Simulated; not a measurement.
# Bi2S4Ag6, a composed functional: a self-consistent calculation at fixed positions

Program: an electronic-structure code (development build), plane waves with its own PAW datasets. The cell is a known structure type with other elements put in, at an estimated volume. It was generated, and needn't be a real material.

## Input

Lengths are in Å, energies in eV and positions fractional. Keys for the starting density, mixing and convergence are left out.

```yaml
crystal:
  lattice:
    - [0.0, 4.220381, 0.0]
    - [7.891868, -2.11019, 0.0]
    - [3.423895, 0.0, -8.066177]
  atoms:
    - { symbol: Bi, position: [0.1356, 0.2712, 0.9572] }
    - { symbol: Bi, position: [0.8644, 0.7288, 0.0428] }
    - { symbol: S, position: [0.1924, 0.3848, 0.3167] }
    - { symbol: S, position: [0.8076, 0.6152, 0.6833] }
    - { symbol: Ag, position: [0.5954, 0.1908, 0.3527] }
    - { symbol: Ag, position: [0.4046, 0.8092, 0.6473] }
    - { symbol: Ag, position: [0.6886, 0.3772, 0.5752] }
    - { symbol: Ag, position: [0.3114, 0.6228, 0.4248] }
    - { symbol: Ag, position: [0.0564, 0.1128, 0.6028] }
    - { symbol: Ag, position: [0.9436, 0.8872, 0.3972] }
    - { symbol: S, position: [0.5215, 0.043, 0.7658] }
    - { symbol: S, position: [0.4785, 0.957, 0.2342] }
kpoints:
  mp_grid: { grid: [5, 3, 3], shift: [0.5, 0.0, 0.0] }
magnetization:
  spin_polarized: false
scf:
  occupations: { method: methfessel_paxton, width: 0.0325 }
  lower_state_search: "off"
hamiltonian:
  pseudopotentials: { kind: paw }
  xc: { exchange: { rpw86: 0.58, pbe: 0.42 }, correlation: pbe }
basis:
  ecutwfc: 420
```

## Result

- Free energy: -74234.1080 eV per cell, -6186.1757 eV per atom (its zero depends on the PAW datasets)
- Energy extrapolated to zero smearing: -74234.1078 eV per cell
- Valence electrons: 168
- k-points at the start of the run: 23
- Spin: not polarised

Electrons near each atom are the smooth valence density's integral over a sphere (radii in Å: Bi 1.40, S 1.32, Ag 1.40). The spheres may overlap, only waves up to 11 Å⁻¹ are summed, and the values aren't ionic charges.

| Atom | Electrons |
|---|---|
| Bi 1 | 12.52 |
| Bi 2 | 12.52 |
| S 3 | 5.31 |
| S 4 | 5.31 |
| Ag 5 | 18.14 |
| Ag 6 | 18.14 |
| Ag 7 | 18.14 |
| Ag 8 | 18.14 |
| Ag 9 | 18.16 |
| Ag 10 | 18.16 |
| S 11 | 5.35 |
| S 12 | 5.35 |

Long-wave Fourier components of the smooth valence density, as its integral over the cell times exp(-iG·r), in electrons:

| h k l | d, Å | Re | Im |
|---|---|---|---|
| 0 0 1 | 8.066 | -58.9 | 0.00 |
| 0 1 0 | 7.264 | 13.0 | 0.00 |
| 0 1 1 | 6.904 | -3.61 | 0.00 |
| 0 1 -1 | 4.581 | -7.03 | 0.00 |
| 0 1 2 | 4.313 | -9.47 | 0.00 |
| 1 -1 0 | 4.053 | 0.44 | 0.00 |
| 1 0 0 | 4.053 | 0.44 | 0.00 |
| 0 0 2 | 4.033 | 22.3 | 0.00 |
| 0 2 1 | 3.938 | -12.0 | 0.00 |
| 1 -1 -1 | 3.791 | 16.5 | 0.00 |
| 1 0 1 | 3.791 | 16.5 | 0.00 |
| 0 2 0 | 3.632 | -26.9 | 0.00 |
| 1 0 -1 | 3.473 | 8.33 | 0.00 |
| 1 -1 1 | 3.473 | 8.33 | 0.00 |

This state isn't known to be the ground state.
